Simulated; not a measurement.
# Ru2K2, a composed functional: a self-consistent calculation at fixed positions

Program: an electronic-structure code (development build), plane waves with its own PAW datasets. The cell is a known structure type with other elements put in, at an estimated volume. It was generated, and needn't be a real material.

## Input

Lengths are in Å, energies in eV and positions fractional. Keys for the starting density, mixing and convergence are left out.

```yaml
crystal:
  lattice:
    - [2.484816, 4.303826, 0.0]
    - [-2.484816, 4.303826, 0.0]
    - [0.0, 0.0, 5.32636]
  atoms:
    - { symbol: Ru, position: [0.0, 0.0, 0.0] }
    - { symbol: Ru, position: [0.0, 0.0, 0.5] }
    - { symbol: K, position: [0.3333, 0.3334, 0.25] }
    - { symbol: K, position: [0.6666, 0.6667, 0.75] }
kpoints:
  mp_grid: { grid: [4, 4, 4], shift: [0.0, 0.0, 0.5] }
magnetization:
  spin_polarized: false
scf:
  occupations: { method: fermi_dirac }
  lower_state_search: "off"
hamiltonian:
  pseudopotentials: { kind: paw }
  xc: { exchange: r2scan, correlation: pbesol }
basis:
  ecutwfc: 500
```

## Result

- Free energy: -14881.0393 eV per cell, -3720.2598 eV per atom (its zero depends on the PAW datasets)
- Energy extrapolated to zero smearing: -14880.8740 eV per cell
- Valence electrons: 50
- k-points at the start of the run: 14
- Spin: not polarised

Electrons near each atom are the smooth valence density's integral over a sphere (radii in Å: Ru 1.40, K 1.40). The spheres may overlap, only waves up to 11 Å⁻¹ are summed, and the values aren't ionic charges.

| Atom | Electrons |
|---|---|
| Ru 1 | 14.92 |
| Ru 2 | 14.92 |
| K 3 | 7.93 |
| K 4 | 7.93 |

Long-wave Fourier components of the smooth valence density, as its integral over the cell times exp(-iG·r), in electrons:

| h k l | d, Å | Re | Im |
|---|---|---|---|
| 0 1 0 | 4.304 | 18.3 | 0.00 |
| 1 0 0 | 4.304 | 18.3 | 0.00 |
| 1 1 0 | 4.304 | 18.3 | 0.00 |
| 0 1 1 | 3.348 | -9.57 | 0.00 |
| 0 1 -1 | 3.348 | 9.57 | 0.00 |
| 1 0 1 | 3.348 | -9.57 | 0.00 |
| 1 0 -1 | 3.348 | 9.57 | 0.00 |
| 1 1 1 | 3.348 | 9.57 | 0.00 |
| 1 1 -1 | 3.348 | -9.57 | 0.00 |
| 0 0 2 | 2.663 | 8.30 | 0.00 |
| 1 -1 0 | 2.485 | 24.0 | 0.01 |
| 1 2 0 | 2.485 | 24.0 | 0.00 |
| 2 1 0 | 2.485 | 24.0 | 0.00 |
| 0 1 2 | 2.265 | 17.9 | 0.00 |

This state isn't known to be the ground state.
